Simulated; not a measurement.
# Zr6Al2Fe, PBE: a self-consistent calculation at fixed positions

Program: an electronic-structure code (development build), plane waves with its own PAW datasets. The cell is strained, with displaced atoms. It was generated, and needn't be a real material.

## Input

Lengths are in Å, energies in eV and positions fractional. Keys for the starting density, mixing and convergence are left out.

```yaml
crystal:
  lattice:
    - [7.801421, 0.019491, -0.030862]
    - [-3.883831, 6.747794, 0.042843]
    - [-0.013093, 0.013428, 3.294959]
  atoms:
    - { symbol: Zr, position: [0.238494, 0.013296, 0.53778] }
    - { symbol: Zr, position: [0.751525, 0.723304, 0.524311] }
    - { symbol: Zr, position: [0.010219, 0.2608, 0.507399] }
    - { symbol: Al, position: [0.324737, 0.660349, 0.49199] }
    - { symbol: Al, position: [0.666909, 0.349216, 0.515858] }
    - { symbol: Fe, position: [0.009028, 0.017522, 0.969153] }
    - { symbol: Zr, position: [0.588824, 0.977403, 0.999775] }
    - { symbol: Zr, position: [0.413972, 0.399771, 0.993466] }
    - { symbol: Zr, position: [0.006779, 0.604605, 0.994809] }
kpoints:
  mp_grid: { grid: [3, 3, 6], shift: [0.0, 0.5, 0.0] }
magnetization:
  spin_polarized: false
scf:
  occupations: { method: fermi_dirac }
  lower_state_search: "off"
hamiltonian:
  pseudopotentials: { kind: paw }
  xc: pbe
basis:
  ecutwfc: 420
```

## Result

- Free energy: -30660.2939 eV per cell, -3406.6993 eV per atom (its zero depends on the PAW datasets)
- Energy extrapolated to zero smearing: -30660.1265 eV per cell
- Valence electrons: 94
- k-points at the start of the run: 28
- Spin: not polarised

Electrons near each atom are the smooth valence density's integral over a sphere (radii in Å: Zr 1.40, Al 1.40, Fe 1.40). The spheres may overlap, only waves up to 11 Å⁻¹ are summed, and the values aren't ionic charges.

| Atom | Electrons |
|---|---|
| Zr 1 | 10.31 |
| Zr 2 | 10.21 |
| Zr 3 | 10.24 |
| Al 4 | 2.34 |
| Al 5 | 2.37 |
| Fe 6 | 16.26 |
| Zr 7 | 9.98 |
| Zr 8 | 10.17 |
| Zr 9 | 10.13 |

Long-wave Fourier components of the smooth valence density, as its integral over the cell times exp(-iG·r), in electrons:

| h k l | d, Å | Re | Im |
|---|---|---|---|
| 1 0 0 | 6.771 | 16.6 | -1.84 |
| 0 1 0 | 6.757 | 13.8 | -0.85 |
| 1 -1 0 | 6.742 | 18.5 | -1.24 |
| 1 1 0 | 3.910 | -3.38 | -3.59 |
| 2 -1 0 | 3.901 | -1.19 | -1.19 |
| 1 -2 0 | 3.893 | -1.83 | 5.32 |
| 2 0 0 | 3.386 | 17.4 | -3.88 |
| 0 2 0 | 3.379 | 15.2 | -3.31 |
| 2 -2 0 | 3.371 | 14.4 | -4.77 |
| 0 0 1 | 3.295 | 10.4 | 5.77 |
| 1 -1 -1 | 2.973 | 0.45 | -2.10 |
| 0 1 1 | 2.971 | 3.78 | 3.37 |
| 1 0 -1 | 2.966 | 0.69 | -3.10 |
| 1 0 1 | 2.959 | 2.01 | 2.03 |

This state isn't known to be the ground state.
